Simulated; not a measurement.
# SrBi, r2SCAN: a self-consistent calculation at fixed positions

Program: an electronic-structure code (development build), plane waves with its own PAW datasets. The cell is a known structure type with other elements put in, then strained and with its atoms displaced. It was generated, and needn't be a real material.

## Input

Lengths are in Å, energies in eV and positions fractional. Keys for the starting density, mixing and convergence are left out.

```yaml
crystal:
  lattice:
    - [4.182932, -0.097978, -0.02092]
    - [-0.097978, 4.09504, -0.096444]
    - [-0.02092, -0.096444, 4.064821]
  atoms:
    - { symbol: Sr, position: [0.965548, 0.067691, 0.908092] }
    - { symbol: Bi, position: [0.472525, 0.464799, 0.535325] }
kpoints:
  mp_grid: { grid: [4, 5, 5], shift: [0.0, 0.0, 0.5] }
magnetization:
  spin_polarized: false
scf:
  occupations: { method: fermi_dirac }
  lower_state_search: "off"
hamiltonian:
  pseudopotentials: { kind: paw }
  xc: r2scan
basis:
  ecutwfc: 500
```

## Result

- Free energy: -15967.4890 eV per cell, -7983.7445 eV per atom (its zero depends on the PAW datasets)
- Energy extrapolated to zero smearing: -15967.4612 eV per cell
- Valence electrons: 25
- k-points at the start of the run: 51
- Spin: not polarised

Electrons near each atom are the smooth valence density's integral over a sphere (radii in Å: Sr 1.40, Bi 1.40). The spheres may overlap, only waves up to 11 Å⁻¹ are summed, and the values aren't ionic charges.

| Atom | Electrons |
|---|---|
| Sr 1 | 8.06 |
| Bi 2 | 12.97 |

Long-wave Fourier components of the smooth valence density, as its integral over the cell times exp(-iG·r), in electrons:

| h k l | d, Å | Re | Im |
|---|---|---|---|
| 1 0 0 | 4.179 | -4.32 | -0.47 |
| 0 1 0 | 4.088 | -4.57 | -4.88 |
| 0 0 1 | 4.061 | -5.03 | 5.70 |
| 1 -1 0 | 2.995 | 11.5 | 2.37 |
| 0 1 -1 | 2.952 | 9.45 | -0.49 |
| 1 0 -1 | 2.930 | 11.3 | 1.38 |
| 1 0 1 | 2.895 | 10.6 | 2.78 |
| 1 1 0 | 2.855 | 11.1 | 1.93 |
| 0 1 1 | 2.815 | 11.6 | 0.65 |
| 1 -1 1 | 2.441 | -4.50 | 4.93 |
| 1 1 -1 | 2.382 | -2.24 | -5.72 |
| 1 -1 -1 | 2.380 | -2.31 | -0.78 |
| 1 1 1 | 2.292 | -2.36 | 0.22 |
| 2 0 0 | 2.090 | 6.68 | 2.65 |

This state isn't known to be the ground state.
